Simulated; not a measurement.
# K3Br3, a composed functional: a self-consistent calculation at fixed positions

Program: an electronic-structure code (development build), plane waves with its own PAW datasets. The cell is a known structure type with other elements put in, at an estimated volume, with no exact symmetry. It was generated, and needn't be a real material.

## Input

Lengths are in Å, energies in eV and positions fractional. Keys for the starting density, mixing and convergence are left out.

```yaml
crystal:
  lattice:
    - [2.37572488, 4.04794189, -0.01874966]
    - [-4.69341713, -0.03351699, 0.05623896]
    - [-0.15454009, 0.02973016, 12.58329826]
  atoms:
    - { symbol: K, position: [0.98839, 0.96074, 0.43727] }
    - { symbol: K, position: [0.948488, 0.983783, 0.768278] }
    - { symbol: K, position: [0.002517, 0.008472, 0.085396] }
    - { symbol: Br, position: [0.642304, 0.263267, 0.606923] }
    - { symbol: Br, position: [0.709721, 0.297973, 0.936411] }
    - { symbol: Br, position: [0.643213, 0.313581, 0.262734] }
kpoints:
  mp_grid: { grid: [5, 5, 2], shift: [0.0, 0.5, 0.0] }
magnetization:
  spin_polarized: false
scf:
  occupations: { method: cold, width: 0.0993 }
  lower_state_search: "off"
hamiltonian:
  pseudopotentials: { kind: paw }
  xc: { exchange: { rpw86: 0.67, b88: 0.33 }, correlation: lda }
basis:
  ecutwfc: 420
```

## Result

- Free energy: -13276.2079 eV per cell, -2212.7013 eV per atom (its zero depends on the PAW datasets)
- Energy extrapolated to zero smearing: -13276.2079 eV per cell
- Valence electrons: 48
- k-points at the start of the run: 26
- Spin: not polarised

Electrons near each atom are the smooth valence density's integral over a sphere (radii in Å: K 1.40, Br 1.40). The spheres may overlap, only waves up to 11 Å⁻¹ are summed, and the values aren't ionic charges.

| Atom | Electrons |
|---|---|
| K 1 | 7.80 |
| K 2 | 7.83 |
| K 3 | 7.82 |
| Br 4 | 6.11 |
| Br 5 | 6.12 |
| Br 6 | 6.09 |

Long-wave Fourier components of the smooth valence density, as its integral over the cell times exp(-iG·r), in electrons:

| h k l | d, Å | Re | Im |
|---|---|---|---|
| 0 0 1 | 12.580 | 0.83 | 0.90 |
| 0 0 2 | 6.290 | 1.13 | -0.16 |
| 0 0 3 | 4.194 | -0.01 | -5.20 |
| 1 -1 0 | 4.081 | 9.34 | -8.94 |
| 1 0 0 | 4.031 | 11.8 | 13.6 |
| 0 1 0 | 4.030 | 15.1 | -11.0 |
| 1 -1 -1 | 3.903 | 2.27 | 2.70 |
| 0 1 1 | 3.864 | -0.17 | -0.11 |
| 1 -1 1 | 3.861 | -3.03 | 1.04 |
| 1 0 1 | 3.844 | -0.55 | 1.52 |
| 1 0 -1 | 3.833 | 3.76 | -0.20 |
| 0 1 -1 | 3.812 | -0.38 | -3.25 |
| 1 -1 -2 | 3.453 | 0.18 | -0.84 |
| 0 1 2 | 3.430 | -0.20 | -0.18 |

This state isn't known to be the ground state.
